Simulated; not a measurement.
# NiGaF6C, a composed functional: a self-consistent calculation at fixed positions

Program: an electronic-structure code (development build), plane waves with its own PAW datasets. The cell is a crystal's, with a point defect. It was generated, and needn't be a real material.

## Input

Lengths are in Å, energies in eV and positions fractional. Keys for the starting density, mixing and convergence are left out.

```yaml
crystal:
  lattice:
    - [2.570115, 4.397711, -0.015678]
    - [-2.545013, 4.383219, -0.008829]
    - [-2.559479, 1.44364, 4.534423]
  atoms:
    - { symbol: Ni, position: [0.530522, 0.9974, 0.486493] }
    - { symbol: Ga, position: [0.968869, 0.001516, 0.000389] }
    - { symbol: F, position: [0.417862, 0.553691, 0.246658] }
    - { symbol: F, position: [0.015104, 0.151284, 0.245061] }
    - { symbol: F, position: [0.809258, 0.778457, 0.25524] }
    - { symbol: F, position: [0.611139, 0.432172, 0.762065] }
    - { symbol: F, position: [0.994431, 0.813874, 0.757526] }
    - { symbol: F, position: [0.190603, 0.233804, 0.720526] }
    - { symbol: C, position: [0.249225, 0.381363, 0.93501] }
kpoints:
  mp_grid: { grid: [4, 5, 4], shift: [0.5, 0.0, 0.0] }
magnetization:
  spin_polarized: false
scf:
  occupations: { method: fermi_dirac }
  lower_state_search: "off"
hamiltonian:
  pseudopotentials: { kind: paw }
  xc: { exchange: r2scan, correlation: pbesol }
basis:
  ecutwfc: 500
```

## Result

- Free energy: -14757.9517 eV per cell, -1639.7724 eV per atom (its zero depends on the PAW datasets)
- Energy extrapolated to zero smearing: -14757.8416 eV per cell
- Valence electrons: 77
- k-points at the start of the run: 40
- Spin: not polarised

Electrons near each atom are the smooth valence density's integral over a sphere (radii in Å: Ni 1.38, Ga 1.40, F 0.96, C 1.06). The spheres may overlap, only waves up to 11 Å⁻¹ are summed, and the values aren't ionic charges.

| Atom | Electrons |
|---|---|
| Ni 1 | 16.88 |
| Ga 2 | 13.28 |
| F 3 | 6.71 |
| F 4 | 6.73 |
| F 5 | 6.78 |
| F 6 | 6.77 |
| F 7 | 6.75 |
| F 8 | 6.68 |
| C 9 | 3.12 |

Long-wave Fourier components of the smooth valence density, as its integral over the cell times exp(-iG·r), in electrons:

| h k l | d, Å | Re | Im |
|---|---|---|---|
| 0 0 1 | 4.535 | -2.61 | -0.91 |
| 1 0 0 | 4.207 | 1.62 | 2.84 |
| 0 1 1 | 4.194 | -0.36 | -4.72 |
| 1 1 0 | 4.185 | -0.06 | 6.67 |
| 1 0 -1 | 3.721 | 18.8 | -3.75 |
| 0 1 0 | 3.701 | 19.0 | -1.53 |
| 1 1 1 | 3.679 | 21.7 | 0.73 |
| 1 1 -1 | 2.696 | 23.6 | 1.10 |
| 0 1 2 | 2.692 | 21.6 | -0.48 |
| 1 0 1 | 2.691 | 24.1 | -0.02 |
| 1 -1 -1 | 2.558 | 6.80 | 0.69 |
| 2 1 0 | 2.547 | 9.91 | 0.85 |
| 1 2 1 | 2.534 | 7.86 | -0.41 |
| 1 0 -2 | 2.324 | -6.87 | 4.73 |

This state isn't known to be the ground state.
